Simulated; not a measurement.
# P2Ni2Y, PBE: a self-consistent calculation at fixed positions

Program: an electronic-structure code (development build), plane waves with its own PAW datasets. The cell is a crystal's, with a point defect. It was generated, and needn't be a real material.

## Input

Lengths are in Å, energies in eV and positions fractional. Keys for the starting density, mixing and convergence are left out.

```yaml
crystal:
  lattice:
    - [0.008632, 3.930255, 0.040232]
    - [3.902545, 0.008632, -0.011125]
    - [1.969039, 1.920798, -4.764689]
  atoms:
    - { symbol: P, position: [0.370462, 0.362508, 0.234268] }
    - { symbol: P, position: [0.60868, 0.622089, 0.780917] }
    - { symbol: Ni, position: [0.771319, 0.267202, 0.487729] }
    - { symbol: "Y", position: [0.254736, 0.738225, 0.521578] }
    - { symbol: Ni, position: [0.970541, 0.010938, 0.004845] }
kpoints:
  mp_grid: { grid: [5, 5, 4], shift: [0.5, 0.5, 0.0] }
magnetization:
  spin_polarized: false
scf:
  occupations: { method: gaussian, width: 0.0232 }
  lower_state_search: "off"
hamiltonian:
  pseudopotentials: { kind: paw }
  xc: pbe
basis:
  ecutwfc: 420
```

## Result

- Free energy: -17037.8083 eV per cell, -3407.5617 eV per atom (its zero depends on the PAW datasets)
- Energy extrapolated to zero smearing: -17037.8075 eV per cell
- Valence electrons: 57
- k-points at the start of the run: 51
- Spin: not polarised

Electrons near each atom are the smooth valence density's integral over a sphere (radii in Å: P 1.39, Ni 1.38, Y 1.40). The spheres may overlap, only waves up to 11 Å⁻¹ are summed, and the values aren't ionic charges.

| Atom | Electrons |
|---|---|
| P 1 | 5.14 |
| P 2 | 5.17 |
| Ni 3 | 18.01 |
| Y 4 | 9.82 |
| Ni 5 | 17.19 |

Long-wave Fourier components of the smooth valence density, as its integral over the cell times exp(-iG·r), in electrons:

| h k l | d, Å | Re | Im |
|---|---|---|---|
| 0 0 1 | 4.778 | -6.99 | -0.67 |
| 1 0 0 | 3.661 | 12.6 | 10.5 |
| 0 1 1 | 3.620 | 10.6 | 6.72 |
| 1 0 1 | 3.608 | 10.9 | -6.07 |
| 0 1 0 | 3.606 | 9.22 | -9.30 |
| 1 1 1 | 2.775 | -1.79 | 3.94 |
| 1 -1 0 | 2.763 | -2.31 | 4.18 |
| 1 0 -1 | 2.500 | 10.3 | -5.04 |
| 0 1 2 | 2.475 | 14.6 | -9.80 |
| 0 1 -1 | 2.461 | 16.7 | 7.67 |
| 1 0 2 | 2.450 | 11.8 | 9.78 |
| 1 -1 -1 | 2.411 | 27.9 | 2.28 |
| 1 1 0 | 2.411 | 27.6 | -1.33 |
| 0 0 2 | 2.389 | 25.7 | 0.25 |

This state isn't known to be the ground state.
